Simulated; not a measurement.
# CZnCa3, r2SCAN0: a self-consistent calculation at fixed positions

Program: an electronic-structure code (development build), plane waves with its own PAW datasets. The cell is a known structure type with other elements put in, at an estimated volume. It was generated, and needn't be a real material.

## Input

Lengths are in Å, energies in eV and positions fractional. Keys for the starting density, mixing and convergence are left out.

```yaml
crystal:
  lattice:
    - [4.557962, 0.0, 0.0]
    - [0.0, 4.557962, 0.0]
    - [0.0, 0.0, 4.557962]
  atoms:
    - { symbol: C, position: [0.5, 0.5, 0.5] }
    - { symbol: Zn, position: [0.0, 0.0, 0.0] }
    - { symbol: Ca, position: [0.0, 0.5, 0.5] }
    - { symbol: Ca, position: [0.5, 0.0, 0.5] }
    - { symbol: Ca, position: [0.5, 0.5, 0.0] }
kpoints:
  mp_grid: { grid: [2, 2, 2], shift: [0, 0, 0] }
magnetization:
  spin_polarized: false
scf:
  occupations: { method: fermi_dirac, width: 0.0151 }
hamiltonian:
  pseudopotentials: { kind: paw }
  xc: r2scan0
basis:
  ecutwfc: 500
```

## Result

The hybrid ran on the mesh above. Its free energy and density were then corrected to a 4×4×4 mesh, by adding the change that an r2SCAN run showed between the two meshes.

- Free energy: -9037.0511 eV per cell, -1807.4102 eV per atom (its zero depends on the PAW datasets)
- Valence electrons: 46
- k-points at the start of the run: 4
- Spin: not polarised

Electrons near each atom are the smooth valence density's integral over a sphere (radii in Å: C 1.06, Zn 1.40, Ca 1.40). The spheres may overlap, only waves up to 11 Å⁻¹ are summed, and the values aren't ionic charges.

| Atom | Electrons |
|---|---|
| C 1 | 3.87 |
| Zn 2 | 11.17 |
| Ca 3 | 8.80 |
| Ca 4 | 8.80 |
| Ca 5 | 8.80 |

Long-wave Fourier components of the smooth valence density, as its integral over the cell times exp(-iG·r), in electrons:

| h k l | d, Å | Re | Im |
|---|---|---|---|
| 0 0 1 | 4.558 | -0.84 | 0.00 |
| 0 1 0 | 4.558 | -0.84 | 0.00 |
| 1 0 0 | 4.558 | -0.84 | 0.00 |
| 0 1 1 | 3.223 | 5.67 | 0.00 |
| 0 1 -1 | 3.223 | 5.67 | 0.00 |
| 1 0 1 | 3.223 | 5.67 | 0.00 |
| 1 0 -1 | 3.223 | 5.67 | 0.00 |
| 1 1 0 | 3.223 | 5.67 | 0.00 |
| 1 -1 0 | 3.223 | 5.67 | 0.00 |
| 1 1 1 | 2.631 | 20.7 | 0.00 |
| 1 1 -1 | 2.631 | 20.7 | 0.00 |
| 1 -1 1 | 2.631 | 20.7 | 0.00 |
| 1 -1 -1 | 2.631 | 20.7 | 0.00 |
| 0 0 2 | 2.279 | 21.6 | 0.00 |

This state isn't known to be the ground state.
